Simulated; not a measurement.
# Sr2Cr2O6, revPBE +U: a self-consistent calculation at fixed positions

Program: an electronic-structure code (development build), plane waves with its own PAW datasets. The cell is a known structure type with other elements put in, at an estimated volume. It was generated, and needn't be a real material.

## Input

Lengths are in Å, energies in eV and positions fractional. Keys for the starting density, mixing and convergence are left out.

```yaml
crystal:
  lattice:
    - [3.810442, 0.0, 0.0]
    - [0.0, 3.810442, 0.0]
    - [0.0, 0.0, 7.620884]
  atoms:
    - { symbol: Sr, position: [0.5, 0.5, 0.25], spin: 0.0 }
    - { symbol: Sr, position: [0.5, 0.5, 0.75], spin: 0.0 }
    - { symbol: Cr, position: [0.0, 0.0, 0.0], spin: 3.0 }
    - { symbol: Cr, position: [0.0, 0.0, 0.5], spin: 3.0 }
    - { symbol: O, position: [0.5, 0.0, 0.0], spin: 0.0 }
    - { symbol: O, position: [0.5, 0.0, 0.5], spin: 0.0 }
    - { symbol: O, position: [0.0, 0.5, 0.0], spin: 0.0 }
    - { symbol: O, position: [0.0, 0.5, 0.5], spin: 0.0 }
    - { symbol: O, position: [0.0, 0.0, 0.25], spin: 0.0 }
    - { symbol: O, position: [0.0, 0.0, 0.75], spin: 0.0 }
kpoints:
  mp_grid: { grid: [5, 5, 3], shift: [0.5, 0.5, 0.5] }
magnetization:
  spin_polarized: true
scf:
  occupations: { method: fermi_dirac, width: 0.034 }
hamiltonian:
  pseudopotentials: { kind: paw }
  xc: revpbe
  hubbard:
    projectors: all-electron-ortho-atomic
    sites: [{ species: Cr, l: d, u_eff: 5.02 }]
    double_counting: amf
basis:
  ecutwfc: 420
```

## Result

- Free energy: -17283.0260 eV per cell, -1728.3026 eV per atom (its zero depends on the PAW datasets)
- Energy extrapolated to zero smearing: -17283.0260 eV per cell
- Valence electrons: 84
- k-points at the start of the run: 38 (the crystal's symmetry wasn't imposed)
- Spin: collinear
- Total spin moment of the cell: about 0.0 μB

Electrons near each atom are the smooth valence density's integral over a sphere (radii in Å: Sr 1.40, Cr 1.40, O 0.95). The spheres may overlap, only waves up to 11 Å⁻¹ are summed, and the values aren't ionic charges. The spin moments are the program's own, from other spheres that don't overlap.

| Atom | Electrons | Spin moment, μB |
|---|---|---|
| Sr 1 | 8.11 | 0.00 |
| Sr 2 | 8.11 | 0.00 |
| Cr 3 | 14.70 | -0.01 |
| Cr 4 | 14.70 | 0.00 |
| O 5 | 5.76 | -0.03 |
| O 6 | 5.76 | 0.05 |
| O 7 | 5.76 | 0.05 |
| O 8 | 5.76 | -0.02 |
| O 9 | 5.75 | -0.01 |
| O 10 | 5.75 | -0.01 |

Long-wave Fourier components of the smooth valence density, as its integral over the cell times exp(-iG·r), in electrons:

| h k l | d, Å | Re | Im |
|---|---|---|---|
| 0 0 2 | 3.810 | 19.2 | 0.00 |
| 0 1 0 | 3.810 | 19.2 | 0.00 |
| 1 0 0 | 3.810 | 19.2 | 0.00 |
| 1 0 1 | 3.408 | -0.02 | 0.00 |
| 1 0 -1 | 3.408 | 0.05 | 0.00 |
| 0 1 2 | 2.694 | 16.8 | 0.00 |
| 0 1 -2 | 2.694 | 16.6 | 0.00 |
| 1 0 2 | 2.694 | 16.7 | 0.00 |
| 1 0 -2 | 2.694 | 16.7 | 0.00 |
| 1 1 0 | 2.694 | 16.7 | 0.00 |
| 1 -1 0 | 2.694 | 16.7 | 0.00 |
| 1 1 1 | 2.540 | -0.06 | 0.00 |
| 1 1 -1 | 2.540 | -0.05 | 0.00 |
| 1 -1 1 | 2.540 | 0.04 | 0.00 |

This state isn't known to be the ground state.
